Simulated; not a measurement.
# CaCuI2, a composed functional: a self-consistent calculation at fixed positions

Program: an electronic-structure code (development build), plane waves with its own PAW datasets. The cell is a known structure type with other elements put in, then strained and with its atoms displaced. It was generated, and needn't be a real material.

## Input

Lengths are in Å, energies in eV and positions fractional. Keys for the starting density, mixing and convergence are left out.

```yaml
crystal:
  lattice:
    - [5.106826, -0.006355, -0.018221]
    - [-0.006355, 5.090161, 0.009661]
    - [-0.015013, 0.00796, 4.196146]
  atoms:
    - { symbol: Ca, position: [0.499861, 0.486953, 0.487515] }
    - { symbol: Cu, position: [0.993594, 0.003114, 0.9852] }
    - { symbol: I, position: [0.991449, 0.492209, 0.994029] }
    - { symbol: I, position: [0.508657, 0.975925, 0.973695] }
kpoints:
  mp_grid: { grid: [4, 4, 4], shift: [0.5, 0.5, 0.0] }
magnetization:
  spin_polarized: false
scf:
  occupations: { method: fermi_dirac }
  lower_state_search: "off"
hamiltonian:
  pseudopotentials: { kind: paw }
  xc: { exchange: { slater: 0.17, b88: 0.83 }, correlation: lyp }
basis:
  ecutwfc: 420
```

## Result

- Free energy: -23407.2966 eV per cell, -5851.8242 eV per atom (its zero depends on the PAW datasets)
- Energy extrapolated to zero smearing: -23407.2638 eV per cell
- Valence electrons: 63
- k-points at the start of the run: 32
- Spin: not polarised

Electrons near each atom are the smooth valence density's integral over a sphere (radii in Å: Ca 1.40, Cu 1.40, I 1.40). The spheres may overlap, only waves up to 11 Å⁻¹ are summed, and the values aren't ionic charges.

| Atom | Electrons |
|---|---|
| Ca 1 | 8.41 |
| Cu 2 | 18.71 |
| I 3 | 15.28 |
| I 4 | 15.28 |

Long-wave Fourier components of the smooth valence density, as its integral over the cell times exp(-iG·r), in electrons:

| h k l | d, Å | Re | Im |
|---|---|---|---|
| 1 0 0 | 5.107 | 9.49 | 2.19 |
| 0 1 0 | 5.090 | 9.39 | 0.45 |
| 0 0 1 | 4.196 | 34.7 | 3.56 |
| 1 -1 0 | 3.610 | -0.98 | 2.75 |
| 1 1 0 | 3.601 | -1.07 | -1.49 |
| 1 0 -1 | 3.253 | 21.2 | 1.29 |
| 0 1 1 | 3.244 | 20.3 | 4.46 |
| 0 1 -1 | 3.232 | 20.8 | -1.96 |
| 1 0 1 | 3.231 | 20.8 | 2.23 |
| 1 -1 -1 | 2.747 | -9.17 | 4.06 |
| 1 1 -1 | 2.736 | -9.79 | -0.99 |
| 1 1 1 | 2.729 | -9.38 | -2.94 |
| 1 -1 1 | 2.726 | -9.88 | 2.13 |
| 2 0 0 | 2.553 | 35.6 | 1.09 |

This state isn't known to be the ground state.
